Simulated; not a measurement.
# ScV2O8K3, PBE: a self-consistent calculation at fixed positions

Program: an electronic-structure code (development build), plane waves with its own PAW datasets. The cell is strained, with displaced atoms. It was generated, and needn't be a real material.

## Input

Lengths are in Å, energies in eV and positions fractional. Keys for the starting density, mixing and convergence are left out.

```yaml
crystal:
  lattice:
    - [5.96951432, -0.0179614, -0.02830533]
    - [-3.00031219, 5.16360226, 0.02715145]
    - [-0.03670686, 0.01946484, 7.68554221]
  atoms:
    - { symbol: Sc, position: [0.01751602, 0.00833997, 0.50029553] }
    - { symbol: V, position: [0.66520247, 0.33649821, 0.74999156], spin: 2.0 }
    - { symbol: V, position: [0.33062774, 0.66714433, 0.24553645], spin: 2.0 }
    - { symbol: O, position: [0.68327409, 0.33096019, 0.95928236] }
    - { symbol: O, position: [0.33991346, 0.66563691, 0.01925431] }
    - { symbol: O, position: [0.334733, 0.16784269, 0.66707432] }
    - { symbol: O, position: [0.83848592, 0.17622325, 0.66397162] }
    - { symbol: O, position: [0.82273164, 0.65486737, 0.6662776] }
    - { symbol: O, position: [0.16730047, 0.3376262, 0.32911536] }
    - { symbol: O, position: [0.15358395, 0.82753436, 0.34220768] }
    - { symbol: O, position: [0.64521713, 0.81451, 0.33056879] }
    - { symbol: K, position: [0.64891858, 0.31913911, 0.30906363] }
    - { symbol: K, position: [0.32616198, 0.63768536, 0.6927576] }
    - { symbol: K, position: [0.99191581, 0.99665618, 0.99875488] }
kpoints:
  mp_grid: { grid: [4, 4, 3], shift: [0.0, 0.0, 0.5] }
magnetization:
  spin_polarized: true
scf:
  occupations: { method: fermi_dirac }
hamiltonian:
  pseudopotentials: { kind: paw }
  xc: pbe
basis:
  ecutwfc: 420
```

## Result

- Free energy: -17128.8744 eV per cell, -1223.4910 eV per atom (its zero depends on the PAW datasets)
- Energy extrapolated to zero smearing: -17128.8744 eV per cell
- Valence electrons: 112
- k-points at the start of the run: 26
- Spin: collinear, with every site's spin moment under 0.01 μB

Electrons near each atom are the smooth valence density's integral over a sphere (radii in Å: Sc 1.40, V 1.40, O 0.95, K 1.40). The spheres may overlap, only waves up to 11 Å⁻¹ are summed, and the values aren't ionic charges.

| Atom | Electrons |
|---|---|
| Sc 1 | 9.75 |
| V 2 | 14.37 |
| V 3 | 13.81 |
| O 4 | 5.73 |
| O 5 | 5.61 |
| O 6 | 5.68 |
| O 7 | 5.63 |
| O 8 | 5.67 |
| O 9 | 5.66 |
| O 10 | 5.64 |
| O 11 | 5.66 |
| K 12 | 7.84 |
| K 13 | 7.87 |
| K 14 | 7.79 |

Long-wave Fourier components of the smooth valence density, as its integral over the cell times exp(-iG·r), in electrons:

| h k l | d, Å | Re | Im |
|---|---|---|---|
| 0 0 1 | 7.685 | -13.4 | 0.94 |
| 1 -1 0 | 5.179 | -1.50 | 0.20 |
| 0 1 0 | 5.154 | -4.28 | -1.20 |
| 1 0 0 | 5.152 | -2.57 | -1.03 |
| 1 -1 -1 | 4.316 | -23.7 | 1.55 |
| 1 0 -1 | 4.291 | 10.3 | 0.95 |
| 0 1 1 | 4.291 | 11.0 | -0.54 |
| 1 -1 1 | 4.274 | 8.89 | 2.14 |
| 0 1 -1 | 4.271 | -23.6 | 2.63 |
| 1 0 1 | 4.268 | -23.4 | 1.96 |
| 0 0 2 | 3.843 | -20.1 | 0.82 |
| 1 -1 -2 | 3.102 | 12.9 | 0.96 |
| 1 0 -2 | 3.089 | 19.9 | 0.28 |
| 0 1 2 | 3.088 | 19.8 | 1.36 |

This state isn't known to be the ground state.
